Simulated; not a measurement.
# Li4Ga4S8, PBE: a self-consistent calculation at fixed positions

Program: an electronic-structure code (development build), plane waves with its own PAW datasets. The cell matches entry 9007841 of the Crystallography Open Database, at 1.018 times its volume per atom.

## Input

Lengths are in Å, energies in eV and positions fractional. Keys for the starting density, mixing and convergence are left out.

```yaml
crystal:
  lattice:
    - [6.558817, 0.0, 0.0]
    - [0.0, 7.920081, 0.0]
    - [0.0, 0.0, 6.276101]
  atoms:
    - { symbol: Li, position: [0.4178, 0.1445, 0.1255] }
    - { symbol: Li, position: [0.5822, 0.8555, 0.6255] }
    - { symbol: Li, position: [0.0822, 0.6445, 0.6255] }
    - { symbol: Li, position: [0.9178, 0.3555, 0.1255] }
    - { symbol: Ga, position: [0.0736, 0.1271, 0.6135] }
    - { symbol: Ga, position: [0.9264, 0.8729, 0.1135] }
    - { symbol: Ga, position: [0.4264, 0.6271, 0.1135] }
    - { symbol: Ga, position: [0.5736, 0.3729, 0.6135] }
    - { symbol: S, position: [0.0951, 0.6351, 0.0065] }
    - { symbol: S, position: [0.9049, 0.3649, 0.5065] }
    - { symbol: S, position: [0.4049, 0.1351, 0.5065] }
    - { symbol: S, position: [0.5951, 0.8649, 0.0065] }
    - { symbol: S, position: [0.0659, 0.1153, 0.9879] }
    - { symbol: S, position: [0.9341, 0.8847, 0.4879] }
    - { symbol: S, position: [0.4341, 0.6153, 0.4879] }
    - { symbol: S, position: [0.5659, 0.3847, 0.9879] }
kpoints:
  mp_grid: { grid: [3, 3, 3], shift: [0.0, 0.0, 0.5] }
magnetization:
  spin_polarized: false
scf:
  occupations: { method: fermi_dirac }
  lower_state_search: "off"
hamiltonian:
  pseudopotentials: { kind: paw }
  xc: pbe
basis:
  ecutwfc: 420
```

## Result

- Free energy: -23183.7380 eV per cell, -1448.9836 eV per atom (its zero depends on the PAW datasets)
- Energy extrapolated to zero smearing: -23183.7380 eV per cell
- Valence electrons: 112
- k-points at the start of the run: 8
- Spin: not polarised

Electrons near each atom are the smooth valence density's integral over a sphere (radii in Å: Li 1.40, Ga 1.40, S 1.32). The spheres may overlap, only waves up to 11 Å⁻¹ are summed, and the values aren't ionic charges.

| Atom | Electrons |
|---|---|
| Li 1 | 2.88 |
| Li 2 | 2.88 |
| Li 3 | 2.88 |
| Li 4 | 2.88 |
| Ga 5 | 12.29 |
| Ga 6 | 12.29 |
| Ga 7 | 12.29 |
| Ga 8 | 12.29 |
| S 9 | 5.41 |
| S 10 | 5.41 |
| S 11 | 5.41 |
| S 12 | 5.41 |
| S 13 | 5.42 |
| S 14 | 5.42 |
| S 15 | 5.42 |
| S 16 | 5.42 |

Long-wave Fourier components of the smooth valence density, as its integral over the cell times exp(-iG·r), in electrons:

| h k l | d, Å | Re | Im |
|---|---|---|---|
| 1 1 0 | 5.051 | 25.1 | 0.00 |
| 1 -1 0 | 5.051 | 25.1 | 0.00 |
| 0 1 1 | 4.919 | 16.7 | 20.1 |
| 0 1 -1 | 4.919 | -16.7 | 20.1 |
| 0 2 0 | 3.960 | -3.23 | 0.00 |
| 1 1 1 | 3.935 | 7.06 | 8.76 |
| 1 1 -1 | 3.935 | -7.06 | 8.76 |
| 1 -1 1 | 3.935 | 7.06 | 8.76 |
| 1 -1 -1 | 3.935 | -7.06 | 8.76 |
| 1 2 0 | 3.390 | -33.2 | 0.00 |
| 1 -2 0 | 3.390 | 33.2 | 0.00 |
| 2 0 0 | 3.279 | 39.4 | 0.00 |
| 0 0 2 | 3.138 | 28.1 | -43.3 |
| 2 1 0 | 3.030 | -13.0 | 0.00 |

This state isn't known to be the ground state.
